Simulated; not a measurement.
# Ta4, HSE06 with spin-orbit coupling: a self-consistent calculation at fixed positions

Program: an electronic-structure code (development build), plane waves with its own PAW datasets. The cell is strained, with displaced atoms. It was generated, and needn't be a real material.

## Input

Lengths are in Å, energies in eV and positions fractional. Keys for the starting density, mixing and convergence are left out.

```yaml
crystal:
  lattice:
    - [0.022271, 3.308711, 3.304617]
    - [4.963789, -1.598604, 1.629962]
    - [1.6734, 1.649079, -1.635897]
  atoms:
    - { symbol: Ta, position: [0.9575, 0.004268, 0.012208] }
    - { symbol: Ta, position: [0.027354, 0.505052, 0.450368] }
    - { symbol: Ta, position: [0.460875, 0.234277, 0.31019] }
    - { symbol: Ta, position: [0.422032, 0.783353, 0.780643] }
kpoints:
  mp_grid: { grid: [2, 2, 4], shift: [0, 0, 0] }
magnetization:
  noncollinear: true
  spin_orbit: true
scf:
  occupations: { method: fermi_dirac }
hamiltonian:
  pseudopotentials: { kind: paw_fr }
  xc: hse06
basis:
  ecutwfc: 420
```

## Result

The hybrid ran on the mesh above. Its free energy and density were then corrected to a 4×4×6 mesh, by adding the change that a PBE run showed between the two meshes.

- Free energy: -39750.0390 eV per cell, -9937.5098 eV per atom (its zero depends on the PAW datasets)
- Valence electrons: 52
- k-points at the start of the run: 12
- Spin: spinor wavefunctions, with every site's spin moment under 0.01 μB

Electrons near each atom are the smooth valence density's integral over a sphere (radii in Å: Ta 1.40). The spheres may overlap, only waves up to 11 Å⁻¹ are summed, and the values aren't ionic charges.

| Atom | Electrons |
|---|---|
| Ta 1 | 11.43 |
| Ta 2 | 11.43 |
| Ta 3 | 11.49 |
| Ta 4 | 11.53 |

Long-wave Fourier components of the smooth valence density, as its integral over the cell times exp(-iG·r), in electrons:

| h k l | d, Å | Re | Im |
|---|---|---|---|
| 0 1 0 | 5.362 | 3.22 | -0.13 |
| 1 0 0 | 4.676 | 0.94 | -6.07 |
| 1 1 0 | 3.537 | -0.56 | 3.31 |
| 1 -1 0 | 3.512 | -4.19 | 1.60 |
| 0 0 1 | 2.809 | -0.82 | -2.00 |
| 0 1 1 | 2.712 | 0.39 | 4.86 |
| 0 2 0 | 2.681 | 0.60 | 0.47 |
| 1 0 1 | 2.414 | 1.99 | 0.41 |
| 1 0 -1 | 2.403 | 0.08 | 3.68 |
| 1 1 1 | 2.354 | 18.4 | 1.50 |
| 2 0 0 | 2.338 | 14.7 | 6.74 |
| 1 -1 -1 | 2.337 | 15.2 | 5.50 |
| 1 2 0 | 2.333 | 17.5 | 2.19 |
| 1 -2 0 | 2.319 | 15.9 | 4.68 |

This state isn't known to be the ground state.
